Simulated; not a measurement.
# V2Zr2Si2, PBEsol: a self-consistent calculation at fixed positions

Program: an electronic-structure code (development build), plane waves with its own PAW datasets. The cell is strained, with displaced atoms. It was generated, and needn't be a real material.

## Input

Lengths are in Å, energies in eV and positions fractional. Keys for the starting density, mixing and convergence are left out.

```yaml
crystal:
  lattice:
    - [3.637749, 0.001886, -0.000714]
    - [0.001886, 3.652162, -0.001564]
    - [-0.001394, -0.003053, 7.067899]
  atoms:
    - { symbol: V, position: [0.996019, 0.01704, 0.016072] }
    - { symbol: V, position: [0.530365, 0.456368, 0.013364] }
    - { symbol: Zr, position: [0.481372, 0.057435, 0.637831] }
    - { symbol: Zr, position: [0.935312, 0.434566, 0.374898] }
    - { symbol: Si, position: [0.512836, 0.99596, 0.247025] }
    - { symbol: Si, position: [0.966519, 0.569261, 0.731845] }
kpoints:
  mp_grid: { grid: [5, 5, 3], shift: [0.0, 0.5, 0.0] }
magnetization:
  spin_polarized: false
scf:
  occupations: { method: fermi_dirac, width: 0.0105 }
  lower_state_search: "off"
hamiltonian:
  pseudopotentials: { kind: paw }
  xc: pbesol
basis:
  ecutwfc: 420
```

## Result

- Free energy: -15273.8469 eV per cell, -2545.6412 eV per atom (its zero depends on the PAW datasets)
- Energy extrapolated to zero smearing: -15273.8461 eV per cell
- Valence electrons: 58
- k-points at the start of the run: 38
- Spin: not polarised

Electrons near each atom are the smooth valence density's integral over a sphere (radii in Å: V 1.40, Zr 1.40, Si 1.40). The spheres may overlap, only waves up to 11 Å⁻¹ are summed, and the values aren't ionic charges.

| Atom | Electrons |
|---|---|
| V 1 | 12.56 |
| V 2 | 12.57 |
| Zr 3 | 10.29 |
| Zr 4 | 10.36 |
| Si 5 | 4.03 |
| Si 6 | 3.78 |

Long-wave Fourier components of the smooth valence density, as its integral over the cell times exp(-iG·r), in electrons:

| h k l | d, Å | Re | Im |
|---|---|---|---|
| 0 0 1 | 7.068 | 9.24 | -1.66 |
| 0 1 0 | 3.652 | 0.61 | -8.41 |
| 1 0 0 | 3.638 | -0.42 | 4.67 |
| 0 0 2 | 3.534 | 14.0 | -3.86 |
| 0 1 -1 | 3.246 | 1.72 | -6.19 |
| 0 1 1 | 3.244 | -0.25 | 5.96 |
| 1 0 -1 | 3.235 | -2.49 | 7.16 |
| 1 0 1 | 3.234 | 2.33 | -6.04 |
| 1 1 0 | 2.579 | 5.39 | -2.12 |
| 1 -1 0 | 2.576 | 3.51 | -4.88 |
| 0 1 -2 | 2.541 | -0.40 | 6.17 |
| 0 1 2 | 2.539 | -0.81 | -11.6 |
| 1 0 -2 | 2.535 | 3.00 | -7.10 |
| 1 0 2 | 2.534 | -1.27 | 10.0 |

This state isn't known to be the ground state.
